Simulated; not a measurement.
# Ir2Fe2, r2SCAN: a self-consistent calculation at fixed positions

Program: an electronic-structure code (development build), plane waves with its own PAW datasets. The cell is a known structure type with other elements put in, at an estimated volume. It was generated, and needn't be a real material.

## Input

Lengths are in Å, energies in eV and positions fractional. Keys for the starting density, mixing and convergence are left out.

```yaml
crystal:
  lattice:
    - [0.0, 4.618906, 4.618906]
    - [2.309453, 0.0, 2.309453]
    - [2.309453, 2.309453, 0.0]
  atoms:
    - { symbol: Ir, position: [0.0, 0.0, 0.0], spin: 1.0 }
    - { symbol: Ir, position: [0.5, 0.0, 0.0], spin: -1.0 }
    - { symbol: Fe, position: [0.25, 0.5, 0.5], spin: 4.0 }
    - { symbol: Fe, position: [0.75, 0.5, 0.5], spin: -4.0 }
kpoints:
  mp_grid: { grid: [4, 7, 7], shift: [0.5, 0.5, 0.5] }
magnetization:
  spin_polarized: true
  magnetic_field: -7.72
scf:
  occupations: { method: gaussian, width: 0.0665 }
hamiltonian:
  pseudopotentials: { kind: paw }
  xc: r2scan
basis:
  ecutwfc: 500
```

## Result

- Free energy: -32865.0812 eV per cell, -8216.2703 eV per atom (its zero depends on the PAW datasets)
- Energy extrapolated to zero smearing: -32865.0781 eV per cell
- Valence electrons: 66
- k-points at the start of the run: 56
- Spin: collinear
- Total spin moment of the cell: about 0.0 μB

Electrons near each atom are the smooth valence density's integral over a sphere (radii in Å: Ir 1.40, Fe 1.40). The spheres may overlap, only waves up to 11 Å⁻¹ are summed, and the values aren't ionic charges. The spin moments are the program's own, from other spheres that don't overlap.

| Atom | Electrons | Spin moment, μB |
|---|---|---|
| Ir 1 | 16.62 | 0.00 |
| Ir 2 | 16.62 | 0.00 |
| Fe 3 | 16.85 | 2.70 |
| Fe 4 | 16.85 | -2.70 |

Long-wave Fourier components of the smooth valence density, as its integral over the cell times exp(-iG·r), in electrons:

| h k l | d, Å | Re | Im |
|---|---|---|---|
| 0 0 1 | 2.667 | -3.59 | 0.00 |
| 0 1 0 | 2.667 | -3.59 | 0.00 |
| 2 0 0 | 2.667 | -3.54 | 0.00 |
| 2 1 1 | 2.667 | -3.59 | 0.00 |
| 0 1 1 | 2.309 | 33.5 | 0.00 |
| 2 0 1 | 2.309 | 33.6 | 0.00 |
| 2 1 0 | 2.309 | 33.6 | 0.00 |
| 2 2 1 | 1.633 | 20.7 | 0.00 |
| 4 1 1 | 1.633 | 20.6 | 0.00 |
| 0 1 -1 | 1.633 | 20.7 | 0.00 |
| 2 0 -1 | 1.633 | 20.6 | 0.00 |
| 2 1 2 | 1.633 | 20.7 | 0.00 |
| 2 -1 0 | 1.633 | 20.6 | 0.00 |
| 0 1 2 | 1.393 | -6.10 | 0.00 |

This state isn't known to be the ground state.
